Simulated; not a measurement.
# Sn2Tm2Ni6, PBE +U: a self-consistent calculation at fixed positions

Program: an electronic-structure code (development build), plane waves with its own PAW datasets. The cell is a known structure type with other elements put in, at an estimated volume. It was generated, and needn't be a real material.

## Input

Lengths are in Å, energies in eV and positions fractional. Keys for the starting density, mixing and convergence are left out.

```yaml
crystal:
  lattice:
    - [8.67434208, 0.0, 0.0]
    - [0.0, 4.33717104, 0.0]
    - [0.0, 0.0, 4.33717104]
  atoms:
    - { symbol: Sn, position: [0.25, 0.5, 0.5] }
    - { symbol: Sn, position: [0.75, 0.5, 0.5] }
    - { symbol: Tm, position: [0.0, 0.0, 0.0] }
    - { symbol: Tm, position: [0.5, 0.0, 0.0] }
    - { symbol: Ni, position: [0.0, 0.5, 0.5] }
    - { symbol: Ni, position: [0.5, 0.5, 0.5] }
    - { symbol: Ni, position: [0.25, 0.0, 0.5] }
    - { symbol: Ni, position: [0.75, 0.0, 0.5] }
    - { symbol: Ni, position: [0.25, 0.5, 0.0] }
    - { symbol: Ni, position: [0.75, 0.5, 0.0] }
kpoints:
  mp_grid: { grid: [2, 4, 4], shift: [0.0, 0.0, 0.0] }
magnetization:
  spin_polarized: true
scf:
  occupations: { method: fermi_dirac }
hamiltonian:
  pseudopotentials: { kind: paw }
  xc: pbe
  hubbard:
    projectors: all-electron-ortho-atomic
    sites:
      - { species: Ni, l: d, u_eff: 4.46 }
      - { species: Tm, l: f, u_eff: 4.08 }
basis:
  ecutwfc: 420
```

## Result

- Free energy: -72891.2144 eV per cell, -7289.1214 eV per atom (its zero depends on the PAW datasets)
- Energy extrapolated to zero smearing: -72891.0551 eV per cell
- Valence electrons: 182
- k-points at the start of the run: 20 (the crystal's symmetry wasn't imposed)
- Spin: collinear
- Total spin moment of the cell: about 3.0 μB

Electrons near each atom are the smooth valence density's integral over a sphere (radii in Å: Sn 1.40, Tm 1.40, Ni 1.38). The spheres may overlap, only waves up to 11 Å⁻¹ are summed, and the values aren't ionic charges. The spin moments are the program's own, from other spheres that don't overlap.

| Atom | Electrons | Spin moment, μB |
|---|---|---|
| Sn 1 | 13.75 | 0.00 |
| Sn 2 | 13.75 | 0.00 |
| Tm 3 | 20.69 | 1.50 |
| Tm 4 | 20.69 | 1.50 |
| Ni 5 | 18.15 | 0.00 |
| Ni 6 | 18.15 | 0.00 |
| Ni 7 | 18.15 | 0.00 |
| Ni 8 | 18.15 | 0.00 |
| Ni 9 | 18.15 | 0.00 |
| Ni 10 | 18.15 | 0.00 |

Long-wave Fourier components of the smooth valence density, as its integral over the cell times exp(-iG·r), in electrons:

| h k l | d, Å | Re | Im |
|---|---|---|---|
| 0 0 1 | 4.337 | -15.2 | 0.00 |
| 0 1 0 | 4.337 | -15.2 | 0.00 |
| 2 0 0 | 4.337 | -15.2 | 0.00 |
| 0 1 1 | 3.067 | 20.6 | 0.00 |
| 0 1 -1 | 3.067 | 20.6 | 0.00 |
| 2 0 1 | 3.067 | 20.6 | 0.00 |
| 2 0 -1 | 3.067 | 20.6 | 0.00 |
| 2 1 0 | 3.067 | 20.6 | 0.00 |
| 2 -1 0 | 3.067 | 20.6 | 0.00 |
| 2 1 1 | 2.504 | 88.8 | 0.00 |
| 2 1 -1 | 2.504 | 88.8 | 0.00 |
| 2 -1 1 | 2.504 | 88.8 | 0.00 |
| 2 -1 -1 | 2.504 | 88.8 | 0.00 |
| 0 0 2 | 2.169 | 104 | 0.00 |

This state isn't known to be the ground state. An open f shell has many self-consistent states, and a run often ends in a higher one.
